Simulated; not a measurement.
# B6, PBE: a self-consistent calculation at fixed positions

Program: an electronic-structure code (development build), plane waves with its own PAW datasets. The cell is a crystal's, with a point defect. It was generated, and needn't be a real material.

## Input

Lengths are in Å, energies in eV and positions fractional. Keys for the starting density, mixing and convergence are left out.

```yaml
crystal:
  lattice:
    - [4.090175, 0.078199, -0.004979]
    - [0.078199, 4.094485, -0.036937]
    - [-0.004979, -0.036937, 4.174988]
  atoms:
    - { symbol: B, position: [0.201796, 0.501036, 0.528125] }
    - { symbol: B, position: [0.452316, 0.189856, 0.531357] }
    - { symbol: B, position: [0.805146, 0.492683, 0.525599] }
    - { symbol: B, position: [0.518999, 0.799666, 0.483106] }
    - { symbol: B, position: [0.512374, 0.481419, 0.231783] }
    - { symbol: B, position: [0.494238, 0.537146, 0.804594] }
kpoints:
  mp_grid: { grid: [5, 5, 4], shift: [0.5, 0.0, 0.5] }
magnetization:
  spin_polarized: false
scf:
  occupations: { method: fermi_dirac }
  lower_state_search: "off"
hamiltonian:
  pseudopotentials: { kind: paw }
  xc: pbe
basis:
  ecutwfc: 420
```

## Result

- Free energy: -931.7138 eV per cell, -155.2856 eV per atom (its zero depends on the PAW datasets)
- Energy extrapolated to zero smearing: -931.6617 eV per cell
- Valence electrons: 18
- k-points at the start of the run: 50
- Spin: not polarised

Electrons near each atom are the smooth valence density's integral over a sphere (radii in Å: B 1.15). The spheres may overlap, only waves up to 11 Å⁻¹ are summed, and the values aren't ionic charges.

| Atom | Electrons |
|---|---|
| B 1 | 3.65 |
| B 2 | 3.44 |
| B 3 | 3.47 |
| B 4 | 3.58 |
| B 5 | 3.39 |
| B 6 | 3.35 |

Long-wave Fourier components of the smooth valence density, as its integral over the cell times exp(-iG·r), in electrons:

| h k l | d, Å | Re | Im |
|---|---|---|---|
| 0 0 1 | 4.175 | -7.03 | 0.74 |
| 0 1 0 | 4.092 | -6.50 | 0.21 |
| 1 0 0 | 4.088 | -6.45 | -0.31 |
| 1 1 0 | 2.949 | 0.36 | -0.39 |
| 0 1 -1 | 2.949 | 1.27 | 0.39 |
| 1 0 -1 | 2.924 | 0.91 | 0.16 |
| 1 0 1 | 2.918 | 1.47 | 0.41 |
| 0 1 1 | 2.897 | 1.14 | -0.26 |
| 1 -1 0 | 2.838 | 1.28 | 0.16 |
| 1 1 -1 | 2.425 | 2.07 | 0.33 |
| 1 1 1 | 2.393 | 1.84 | -0.16 |
| 1 -1 1 | 2.359 | 1.05 | -0.16 |
| 1 -1 -1 | 2.335 | 1.31 | 0.12 |
| 0 0 2 | 2.087 | 1.47 | -0.31 |

This state isn't known to be the ground state.
